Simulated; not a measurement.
# ReAuAgCl6, PBE: a self-consistent calculation at fixed positions

Program: an electronic-structure code (development build), plane waves with its own PAW datasets. The cell is a crystal's, with a point defect. It was generated, and needn't be a real material.

## Input

Lengths are in Å, energies in eV and positions fractional. Keys for the starting density, mixing and convergence are left out.

```yaml
crystal:
  lattice:
    - [6.651566, -0.079558, -0.013357]
    - [-3.394682, 5.567669, -0.036882]
    - [-3.360082, 1.839734, 5.635265]
  atoms:
    - { symbol: Re, position: [0.548403, 0.521242, 0.524434] }
    - { symbol: Au, position: [0.740018, 0.220758, 0.231756] }
    - { symbol: Ag, position: [0.275917, 0.812976, 0.728552] }
    - { symbol: Cl, position: [0.331952, 0.282577, 0.262919] }
    - { symbol: Cl, position: [0.728239, 0.851349, 0.267465] }
    - { symbol: Cl, position: [0.14439, 0.62269, 0.254908] }
    - { symbol: Cl, position: [0.621375, 0.73404, 0.711561] }
    - { symbol: Cl, position: [0.255854, 0.186938, 0.711251] }
    - { symbol: Cl, position: [0.814908, 0.387216, 0.723586] }
kpoints:
  mp_grid: { grid: [4, 4, 3], shift: [0.5, 0.0, 0.5] }
magnetization:
  spin_polarized: false
scf:
  occupations: { method: fermi_dirac }
  lower_state_search: "off"
hamiltonian:
  pseudopotentials: { kind: paw }
  xc: pbe
total_charge: -1
basis:
  ecutwfc: 420
```

## Result

- Free energy: -38077.5053 eV per cell, -4230.8339 eV per atom (its zero depends on the PAW datasets)
- Energy extrapolated to zero smearing: -38077.3994 eV per cell
- Valence electrons: 96
- k-points at the start of the run: 24
- Spin: not polarised

Electrons near each atom are the smooth valence density's integral over a sphere (radii in Å: Re 1.40, Au 1.40, Ag 1.40, Cl 1.28). The spheres may overlap, only waves up to 11 Å⁻¹ are summed, and the values aren't ionic charges.

| Atom | Electrons |
|---|---|
| Re 1 | 14.81 |
| Au 2 | 17.83 |
| Ag 3 | 17.92 |
| Cl 4 | 6.31 |
| Cl 5 | 6.52 |
| Cl 6 | 6.25 |
| Cl 7 | 6.60 |
| Cl 8 | 6.35 |
| Cl 9 | 6.71 |

Long-wave Fourier components of the smooth valence density, as its integral over the cell times exp(-iG·r), in electrons:

| h k l | d, Å | Re | Im |
|---|---|---|---|
| 0 0 1 | 5.643 | -17.6 | 1.67 |
| 1 -1 -1 | 5.446 | -23.9 | 0.23 |
| 1 0 0 | 5.330 | -17.3 | 2.97 |
| 0 1 0 | 5.277 | -7.14 | 0.58 |
| 1 -1 0 | 4.772 | -11.8 | -2.13 |
| 1 0 -1 | 4.717 | -11.6 | 5.01 |
| 0 1 1 | 4.595 | -13.1 | -4.01 |
| 1 -1 -2 | 3.404 | 30.4 | -3.94 |
| 0 1 -1 | 3.385 | 29.5 | -4.97 |
| 1 0 1 | 3.366 | 29.8 | -4.05 |
| 2 -1 -1 | 3.325 | 26.4 | -7.34 |
| 1 -2 -1 | 3.257 | 22.7 | 0.81 |
| 1 1 0 | 3.190 | 20.6 | -7.49 |
| 1 -1 1 | 2.924 | -1.87 | 2.59 |

This state isn't known to be the ground state.
